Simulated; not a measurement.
# KYb2F7, PBE: a self-consistent calculation at fixed positions

Program: an electronic-structure code (development build), plane waves with its own PAW datasets. The cell matches entry 1008916 of the Crystallography Open Database, at 1.028 times its volume per atom. It carries a charge of -1 e.

## Input

Lengths are in Å, energies in eV and positions fractional. Keys for the starting density, mixing and convergence are left out.

```yaml
crystal:
  lattice:
    - [6.588384, 0.0, 0.0]
    - [0.0, 4.256007, 0.0]
    - [-2.840897, 0.0, 5.840217]
  atoms:
    - { symbol: K, position: [0.5, 0.5, 0.0] }
    - { symbol: Yb, position: [0.1922, 0.0, 0.3088] }
    - { symbol: Yb, position: [0.8078, 0.0, 0.6912] }
    - { symbol: F, position: [0.543, 0.0, 0.329] }
    - { symbol: F, position: [0.457, 0.0, 0.671] }
    - { symbol: F, position: [0.1674, 0.0, 0.9546] }
    - { symbol: F, position: [0.8326, 0.0, 0.0454] }
    - { symbol: F, position: [0.2112, 0.5, 0.2932] }
    - { symbol: F, position: [0.7888, 0.5, 0.7068] }
    - { symbol: F, position: [0.0, 0.8928, 0.5] }
kpoints:
  mp_grid: { grid: [3, 4, 3], shift: [0.5, 0.0, 0.5] }
magnetization:
  spin_polarized: false
scf:
  occupations: { method: fermi_dirac }
  lower_state_search: "off"
hamiltonian:
  pseudopotentials: { kind: paw }
  xc: pbe
total_charge: -1
basis:
  ecutwfc: 420
```

## Result

- Free energy: -34795.8821 eV per cell, -3479.5882 eV per atom (its zero depends on the PAW datasets)
- Energy extrapolated to zero smearing: -34795.6732 eV per cell
- Valence electrons: 107
- k-points at the start of the run: 15
- Spin: not polarised

Electrons near each atom are the smooth valence density's integral over a sphere (radii in Å: K 1.40, Yb 1.40, F 0.96). The spheres may overlap, only waves up to 11 Å⁻¹ are summed, and the values aren't ionic charges.

| Atom | Electrons |
|---|---|
| K 1 | 7.79 |
| Yb 2 | 22.37 |
| Yb 3 | 22.37 |
| F 4 | 6.75 |
| F 5 | 6.75 |
| F 6 | 6.75 |
| F 7 | 6.75 |
| F 8 | 6.78 |
| F 9 | 6.78 |
| F 10 | 6.76 |

Long-wave Fourier components of the smooth valence density, as the integral over the cell of the density times exp(-iG·r), in electrons:

| h k l | d, Å | Re | Im |
|---|---|---|---|
| 1 0 0 | 5.925 | 11.3 | 0.00 |
| 0 0 1 | 5.840 | -11.7 | 0.00 |
| 1 0 -1 | 5.545 | 34.8 | 0.00 |
| 0 1 0 | 4.256 | 50.0 | 4.00 |
| 1 0 1 | 3.469 | -42.2 | 0.00 |
| 1 1 0 | 3.457 | 14.5 | 3.74 |
| 1 -1 0 | 3.457 | 14.5 | -3.74 |
| 0 1 1 | 3.440 | -14.1 | -3.73 |
| 0 1 -1 | 3.440 | -14.1 | -3.73 |
| 1 1 -1 | 3.376 | 22.1 | -3.73 |
| 1 -1 -1 | 3.376 | 22.1 | 3.73 |
| 2 0 -1 | 3.284 | 30.4 | 0.00 |
| 1 0 -2 | 3.241 | -30.4 | 0.00 |
| 2 0 0 | 2.962 | -19.8 | 0.00 |

This state isn't known to be the ground state.
